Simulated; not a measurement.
# ErO2Ni, PBEsol: a self-consistent calculation at fixed positions

Program: an electronic-structure code (development build), plane waves with its own PAW datasets. The cell is a known structure type with other elements put in, at an estimated volume. It was generated, and needn't be a real material.

## Input

Lengths are in Å, energies in eV and positions fractional. Keys for the starting density, mixing and convergence are left out.

```yaml
crystal:
  lattice:
    - [-3.553944, 0.0, 0.0]
    - [0.0, -2.246229, 3.010647]
    - [0.0, 2.246229, 3.010647]
  atoms:
    - { symbol: Er, position: [0.0, 0.0, 0.0] }
    - { symbol: O, position: [0.5, 0.145, 0.453] }
    - { symbol: O, position: [0.5, 0.453, 0.145] }
    - { symbol: Ni, position: [0.5, 0.622, 0.622] }
kpoints:
  mp_grid: { grid: [5, 5, 5], shift: [0.5, 0.0, 0.0] }
magnetization:
  spin_polarized: false
scf:
  occupations: { method: fermi_dirac }
  lower_state_search: "off"
hamiltonian:
  pseudopotentials: { kind: paw }
  xc: pbesol
basis:
  ecutwfc: 420
```

## Result

- Free energy: -18896.2674 eV per cell, -4724.0668 eV per atom (its zero depends on the PAW datasets)
- Energy extrapolated to zero smearing: -18895.9863 eV per cell
- Valence electrons: 52
- k-points at the start of the run: 27
- Spin: not polarised

Electrons near each atom are the smooth valence density's integral over a sphere (radii in Å: Er 1.40, O 0.95, Ni 1.38). The spheres may overlap, only waves up to 11 Å⁻¹ are summed, and the values aren't ionic charges.

| Atom | Electrons |
|---|---|
| Er 1 | 20.08 |
| O 2 | 5.87 |
| O 3 | 5.87 |
| Ni 4 | 18.32 |

Long-wave Fourier components of the smooth valence density, as its integral over the cell times exp(-iG·r), in electrons:

| h k l | d, Å | Re | Im |
|---|---|---|---|
| 0 0 1 | 3.601 | 3.93 | 5.19 |
| 0 1 0 | 3.601 | 3.93 | 5.19 |
| 1 0 0 | 3.554 | -7.95 | 0.00 |
| 0 1 1 | 3.011 | 8.07 | -8.70 |
| 1 0 1 | 2.529 | 23.1 | -4.55 |
| 1 0 -1 | 2.529 | 23.1 | 4.55 |
| 1 1 0 | 2.529 | 23.1 | -4.55 |
| 1 -1 0 | 2.529 | 23.1 | 4.55 |
| 1 1 1 | 2.297 | 17.1 | 7.62 |
| 1 -1 -1 | 2.297 | 17.1 | -7.62 |
| 0 1 -1 | 2.246 | 20.5 | 0.00 |
| 1 1 -1 | 1.899 | 1.80 | 0.00 |
| 1 -1 1 | 1.899 | 1.80 | 0.00 |
| 0 1 2 | 1.833 | 18.1 | 8.99 |

This state isn't known to be the ground state.
